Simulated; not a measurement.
# O7SrV2Li2, PBE: a self-consistent calculation at fixed positions

Program: an electronic-structure code (development build), plane waves with its own PAW datasets. The cell is a known structure type with other elements put in, then strained and with its atoms displaced. It was generated, and needn't be a real material.

## Input

Lengths are in Å, energies in eV and positions fractional. Keys for the starting density, mixing and convergence are left out.

```yaml
crystal:
  lattice:
    - [-2.74016, 2.736566, -0.073154]
    - [2.926685, -0.04895, 8.876387]
    - [2.837044, 2.833321, 0.012618]
  atoms:
    - { symbol: O, position: [0.295668, 0.568838, 0.71305] }
    - { symbol: O, position: [0.719248, 0.425826, 0.279253] }
    - { symbol: Sr, position: [0.992554, 0.998909, 0.996505] }
    - { symbol: O, position: [0.503013, 0.001816, 0.49924] }
    - { symbol: V, position: [0.383183, 0.769796, 0.611986] }
    - { symbol: V, position: [0.615339, 0.232128, 0.387097] }
    - { symbol: Li, position: [0.239544, 0.497754, 0.245641] }
    - { symbol: Li, position: [0.749252, 0.499281, 0.757861] }
    - { symbol: O, position: [0.122698, 0.216793, 0.393713] }
    - { symbol: O, position: [0.392778, 0.784483, 0.105433] }
    - { symbol: O, position: [0.899467, 0.784898, 0.610411] }
    - { symbol: O, position: [0.600988, 0.219476, 0.885255] }
kpoints:
  mp_grid: { grid: [5, 2, 5], shift: [0.5, 0.0, 0.5] }
magnetization:
  spin_polarized: false
scf:
  occupations: { method: fermi_dirac }
  lower_state_search: "off"
hamiltonian:
  pseudopotentials: { kind: paw }
  xc: pbe
basis:
  ecutwfc: 420
```

## Result

- Free energy: -13761.4008 eV per cell, -1146.7834 eV per atom (its zero depends on the PAW datasets)
- Energy extrapolated to zero smearing: -13761.3881 eV per cell
- Valence electrons: 84
- k-points at the start of the run: 26
- Spin: not polarised

Electrons near each atom are the smooth valence density's integral over a sphere (radii in Å: O 0.95, Sr 1.40, V 1.40, Li 1.40). The spheres may overlap, only waves up to 11 Å⁻¹ are summed, and the values aren't ionic charges.

| Atom | Electrons |
|---|---|
| O 1 | 5.69 |
| O 2 | 5.74 |
| Sr 3 | 8.04 |
| O 4 | 5.64 |
| V 5 | 13.21 |
| V 6 | 13.46 |
| Li 7 | 3.18 |
| Li 8 | 3.17 |
| O 9 | 5.66 |
| O 10 | 5.62 |
| O 11 | 5.65 |
| O 12 | 5.62 |

Long-wave Fourier components of the smooth valence density, as its integral over the cell times exp(-iG·r), in electrons:

| h k l | d, Å | Re | Im |
|---|---|---|---|
| 0 1 0 | 8.829 | 6.45 | -0.30 |
| 0 2 0 | 4.414 | -15.9 | 0.85 |
| 0 1 1 | 3.915 | -15.6 | 0.43 |
| 0 0 1 | 3.905 | -15.5 | 0.37 |
| 1 -1 0 | 3.811 | -15.1 | -0.51 |
| 1 0 0 | 3.751 | -15.7 | -0.29 |
| 0 2 1 | 3.324 | 16.8 | 0.42 |
| 0 1 -1 | 3.304 | 15.5 | 0.10 |
| 1 -2 0 | 3.291 | 16.6 | 0.29 |
| 1 1 0 | 3.179 | 15.4 | 0.58 |
| 0 3 0 | 2.943 | -12.5 | 0.12 |
| 1 -1 -1 | 2.786 | 11.8 | -0.31 |
| 1 0 1 | 2.783 | 11.8 | 0.36 |
| 1 -2 -1 | 2.682 | 2.25 | 1.02 |

This state isn't known to be the ground state.
